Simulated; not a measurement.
# N4S4Sr2C4, a composed functional: a self-consistent calculation at fixed positions

Program: an electronic-structure code (development build), plane waves with its own PAW datasets. The cell is strained, with displaced atoms. It was generated, and needn't be a real material.

## Input

Lengths are in Å, energies in eV and positions fractional. Keys for the starting density, mixing and convergence are left out.

```yaml
crystal:
  lattice:
    - [4.920145, 3.305143, -0.014879]
    - [4.910508, -3.290816, -0.00982]
    - [0.2046, 0.006522, -8.115241]
  atoms:
    - { symbol: "N", position: [0.71508, 0.159183, 0.448456] }
    - { symbol: "N", position: [0.83455, 0.28396, 0.044229] }
    - { symbol: "N", position: [0.264084, 0.834403, 0.54894] }
    - { symbol: "N", position: [0.148741, 0.738522, 0.940797] }
    - { symbol: S, position: [0.24993, 0.350409, 0.327677] }
    - { symbol: S, position: [0.660974, 0.746818, 0.175779] }
    - { symbol: S, position: [0.765026, 0.640085, 0.67533] }
    - { symbol: S, position: [0.346027, 0.245084, 0.82255] }
    - { symbol: Sr, position: [0.106343, 0.88882, 0.254433] }
    - { symbol: Sr, position: [0.909043, 0.088701, 0.759612] }
    - { symbol: C, position: [0.511031, 0.235576, 0.398092] }
    - { symbol: C, position: [0.752297, 0.479559, 0.098332] }
    - { symbol: C, position: [0.490631, 0.757017, 0.608356] }
    - { symbol: C, position: [0.238776, 0.519482, 0.893067] }
kpoints:
  mp_grid: { grid: [4, 4, 3], shift: [0.5, 0.0, 0.0] }
magnetization:
  spin_polarized: false
scf:
  occupations: { method: fermi_dirac }
  lower_state_search: "off"
hamiltonian:
  pseudopotentials: { kind: paw }
  xc: { exchange: r2scan, correlation: pbe }
basis:
  ecutwfc: 500
```

## Result

- Free energy: -13285.5370 eV per cell, -948.9669 eV per atom (its zero depends on the PAW datasets)
- Energy extrapolated to zero smearing: -13285.5370 eV per cell
- Valence electrons: 80
- k-points at the start of the run: 24
- Spin: not polarised

Electrons near each atom are the smooth valence density's integral over a sphere (radii in Å: N 1.02, S 1.32, Sr 1.40, C 1.06). The spheres may overlap, only waves up to 11 Å⁻¹ are summed, and the values aren't ionic charges.

| Atom | Electrons |
|---|---|
| N 1 | 5.31 |
| N 2 | 5.41 |
| N 3 | 5.02 |
| N 4 | 5.19 |
| S 5 | 5.88 |
| S 6 | 5.78 |
| S 7 | 5.72 |
| S 8 | 5.73 |
| Sr 9 | 7.97 |
| Sr 10 | 8.01 |
| C 11 | 4.89 |
| C 12 | 4.93 |
| C 13 | 4.30 |
| C 14 | 4.53 |

Long-wave Fourier components of the smooth valence density, as the integral over the cell of the density times exp(-iG·r), in electrons:

| h k l | d, Å | Re | Im |
|---|---|---|---|
| 0 0 1 | 8.115 | 0.12 | 0.66 |
| 1 0 0 | 5.484 | 4.72 | -0.27 |
| 0 1 0 | 5.469 | 3.71 | 0.84 |
| 1 1 0 | 4.913 | 13.2 | 0.89 |
| 1 0 1 | 4.579 | 8.40 | 2.19 |
| 0 1 1 | 4.565 | -7.47 | 0.19 |
| 1 0 -1 | 4.509 | 8.69 | -0.10 |
| 0 1 -1 | 4.506 | -8.19 | -0.67 |
| 1 1 1 | 4.256 | 0.75 | -0.70 |
| 1 1 -1 | 4.152 | 0.22 | -1.32 |
| 0 0 2 | 4.057 | -4.93 | 1.91 |
| 1 -1 0 | 3.298 | -1.69 | -2.11 |
| 1 0 2 | 3.288 | 7.22 | 1.86 |
| 0 1 2 | 3.281 | 7.15 | 0.27 |

This state isn't known to be the ground state.
